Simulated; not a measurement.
# K4HgP2, PBE: a self-consistent calculation at fixed positions

Program: an electronic-structure code (development build), plane waves with its own PAW datasets. The cell matches entry 7222949 of the Crystallography Open Database, at 1.041 times its volume per atom.

## Input

Lengths are in Å, energies in eV and positions fractional. Keys for the starting density, mixing and convergence are left out.

```yaml
crystal:
  lattice:
    - [2.873555, 4.977144, 0.0]
    - [-2.873555, 4.977144, 0.0]
    - [0.0, -3.318093, 9.113017]
  atoms:
    - { symbol: K, position: [0.3891, 0.3891, 0.1673] }
    - { symbol: K, position: [0.6109, 0.6109, 0.8327] }
    - { symbol: Hg, position: [0.0, 0.0, 0.0] }
    - { symbol: P, position: [0.0883, 0.0883, 0.2649] }
    - { symbol: P, position: [0.9117, 0.9117, 0.7351] }
    - { symbol: K, position: [0.208, 0.208, 0.624] }
    - { symbol: K, position: [0.792, 0.792, 0.376] }
kpoints:
  mp_grid: { grid: [4, 4, 2], shift: [0.0, 0.0, 0.0] }
magnetization:
  spin_polarized: false
scf:
  occupations: { method: fermi_dirac }
  lower_state_search: "off"
hamiltonian:
  pseudopotentials: { kind: paw }
  xc: pbe
basis:
  ecutwfc: 420
```

## Result

- Free energy: -21478.7029 eV per cell, -3068.3861 eV per atom (its zero depends on the PAW datasets)
- Energy extrapolated to zero smearing: -21478.7014 eV per cell
- Valence electrons: 66
- k-points at the start of the run: 14
- Spin: not polarised

Electrons near each atom are the smooth valence density's integral over a sphere (radii in Å: K 1.40, Hg 1.40, P 1.39). The spheres may overlap, only waves up to 11 Å⁻¹ are summed, and the values aren't ionic charges.

| Atom | Electrons |
|---|---|
| K 1 | 7.83 |
| K 2 | 7.83 |
| Hg 3 | 18.72 |
| P 4 | 4.36 |
| P 5 | 4.36 |
| K 6 | 7.83 |
| K 7 | 7.83 |

Long-wave Fourier components of the smooth valence density, as its integral over the cell times exp(-iG·r), in electrons:

| h k l | d, Å | Re | Im |
|---|---|---|---|
| 0 0 1 | 9.113 | 14.4 | 0.00 |
| 1 1 -1 | 4.897 | 15.9 | 0.00 |
| 0 1 0 | 4.897 | 15.9 | 0.00 |
| 1 0 0 | 4.897 | 15.9 | 0.00 |
| 0 1 -1 | 4.677 | 10.1 | 0.00 |
| 1 1 0 | 4.677 | 10.1 | 0.00 |
| 1 0 -1 | 4.677 | 10.1 | 0.00 |
| 0 0 2 | 4.556 | 2.35 | 0.00 |
| 0 1 1 | 4.023 | 5.92 | 0.00 |
| 1 0 1 | 4.023 | 5.92 | 0.00 |
| 1 1 -2 | 4.023 | 5.92 | 0.00 |
| 0 1 -2 | 3.681 | 32.1 | 0.00 |
| 1 0 -2 | 3.681 | 32.1 | 0.00 |
| 1 1 1 | 3.681 | 32.1 | 0.00 |

This state isn't known to be the ground state.
